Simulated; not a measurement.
# F2S2Ho2, PBE: a self-consistent calculation at fixed positions

Program: an electronic-structure code (development build), plane waves with its own PAW datasets. The cell is a known structure type with other elements put in, then strained and with its atoms displaced. It was generated, and needn't be a real material.

## Input

Lengths are in Å, energies in eV and positions fractional. Keys for the starting density, mixing and convergence are left out.

```yaml
crystal:
  lattice:
    - [3.657808, -0.060138, 0.034622]
    - [-0.060138, 3.783282, 0.014304]
    - [0.06297, 0.026016, 6.920026]
  atoms:
    - { symbol: F, position: [0.756021, 0.244397, 0.008025] }
    - { symbol: F, position: [0.26253, 0.735594, 0.014347] }
    - { symbol: S, position: [0.225421, 0.260497, 0.6391] }
    - { symbol: S, position: [0.730698, 0.764072, 0.354828] }
    - { symbol: Ho, position: [0.267835, 0.256114, 0.233982] }
    - { symbol: Ho, position: [0.758915, 0.731682, 0.776707] }
kpoints:
  mp_grid: { grid: [5, 5, 3], shift: [0.0, 0.0, 0.5] }
magnetization:
  spin_polarized: false
scf:
  occupations: { method: fermi_dirac }
  lower_state_search: "off"
hamiltonian:
  pseudopotentials: { kind: paw }
  xc: pbe
basis:
  ecutwfc: 420
```

## Result

- Free energy: -26065.1385 eV per cell, -4344.1898 eV per atom (its zero depends on the PAW datasets)
- Energy extrapolated to zero smearing: -26064.4581 eV per cell
- Valence electrons: 68
- k-points at the start of the run: 38
- Spin: not polarised

Electrons near each atom are the smooth valence density's integral over a sphere (radii in Å: F 0.96, S 1.32, Ho 1.40). The spheres may overlap, only waves up to 11 Å⁻¹ are summed, and the values aren't ionic charges.

| Atom | Electrons |
|---|---|
| F 1 | 6.73 |
| F 2 | 6.73 |
| S 3 | 5.40 |
| S 4 | 5.40 |
| Ho 5 | 18.93 |
| Ho 6 | 18.87 |

Long-wave Fourier components of the smooth valence density, as its integral over the cell times exp(-iG·r), in electrons:

| h k l | d, Å | Re | Im |
|---|---|---|---|
| 0 0 1 | 6.919 | 11.9 | -1.25 |
| 0 1 0 | 3.782 | -2.63 | -0.13 |
| 1 0 0 | 3.656 | -0.97 | 0.09 |
| 0 0 2 | 3.459 | -18.3 | 0.22 |
| 0 1 1 | 3.330 | -24.1 | -0.44 |
| 0 1 -1 | 3.307 | 22.6 | 2.44 |
| 1 0 1 | 3.258 | -24.0 | 4.15 |
| 1 0 -1 | 3.208 | 23.2 | -1.99 |
| 1 -1 0 | 2.672 | 18.6 | -0.87 |
| 1 1 0 | 2.587 | -17.9 | 0.90 |
| 0 1 2 | 2.563 | -8.17 | 0.28 |
| 0 1 -2 | 2.542 | 11.0 | 0.27 |
| 1 0 2 | 2.537 | -9.77 | 0.29 |
| 1 -1 1 | 2.499 | -7.58 | 0.67 |

This state isn't known to be the ground state.
